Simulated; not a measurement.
# Tm2In2, r2SCAN +U: a self-consistent calculation at fixed positions

Program: an electronic-structure code (development build), plane waves with its own PAW datasets. The cell matches entry 2310953 of the Crystallography Open Database, at 0.985 times its volume per atom.

## Input

Lengths are in Å, energies in eV and positions fractional. Keys for the starting density, mixing and convergence are left out.

```yaml
crystal:
  lattice:
    - [3.72075889, 0.0, 3.72075889]
    - [0.0, 3.72075889, 0.0]
    - [3.72075889, 0.0, -3.72075889]
  atoms:
    - { symbol: Tm, position: [0.0, 0.5, 0.5], spin: 2.0 }
    - { symbol: Tm, position: [0.5, 0.5, 0.0], spin: -2.0 }
    - { symbol: In, position: [0.0, 0.0, 0.0], spin: 0.0 }
    - { symbol: In, position: [0.5, 0.0, 0.5], spin: 0.0 }
kpoints:
  mp_grid: { grid: [4, 5, 4], shift: [0.5, 0.5, 0.5] }
magnetization:
  spin_polarized: true
scf:
  occupations: { method: fermi_dirac, width: 0.0356 }
hamiltonian:
  pseudopotentials: { kind: paw }
  xc: r2scan
  hubbard:
    projectors: all-electron-ortho-atomic
    sites: [{ species: Tm, l: f, u_eff: 5.49 }]
basis:
  ecutwfc: 500
```

## Result

- Free energy: -37070.3849 eV per cell, -9267.5962 eV per atom (its zero depends on the PAW datasets)
- Energy extrapolated to zero smearing: -37070.3766 eV per cell
- Valence electrons: 72
- k-points at the start of the run: 40 (the crystal's symmetry wasn't imposed)
- Spin: collinear
- Total spin moment of the cell: about 0.8 μB

Electrons near each atom are the smooth valence density's integral over a sphere (radii in Å: Tm 1.40, In 1.40). The spheres may overlap, only waves up to 11 Å⁻¹ are summed, and the values aren't ionic charges. The spin moments are the program's own, from other spheres that don't overlap.

| Atom | Electrons | Spin moment, μB |
|---|---|---|
| Tm 1 | 21.00 | -1.05 |
| Tm 2 | 20.72 | 1.84 |
| In 3 | 11.60 | 0.00 |
| In 4 | 11.60 | 0.00 |

Long-wave Fourier components of the smooth valence density, as its integral over the cell times exp(-iG·r), in electrons:

| h k l | d, Å | Re | Im |
|---|---|---|---|
| 0 0 1 | 5.262 | -0.15 | 0.00 |
| 1 0 0 | 5.262 | 0.15 | 0.00 |
| 1 0 1 | 3.721 | -17.1 | 0.00 |
| 1 0 -1 | 3.721 | -17.1 | 0.00 |
| 0 1 0 | 3.721 | -17.1 | 0.00 |
| 0 1 1 | 3.038 | 0.33 | 0.00 |
| 0 1 -1 | 3.038 | 0.33 | 0.00 |
| 1 1 0 | 3.038 | -0.32 | 0.00 |
| 1 -1 0 | 3.038 | -0.32 | 0.00 |
| 0 0 2 | 2.631 | 42.3 | 0.00 |
| 2 0 0 | 2.631 | 42.3 | 0.00 |
| 1 1 1 | 2.631 | 42.3 | 0.00 |
| 1 1 -1 | 2.631 | 42.3 | 0.00 |
| 1 -1 1 | 2.631 | 42.3 | 0.00 |

A later search on this cell and these settings reached a lower state, so the state above isn't the ground state. An open f shell has many self-consistent states, and a run often ends in a higher one.
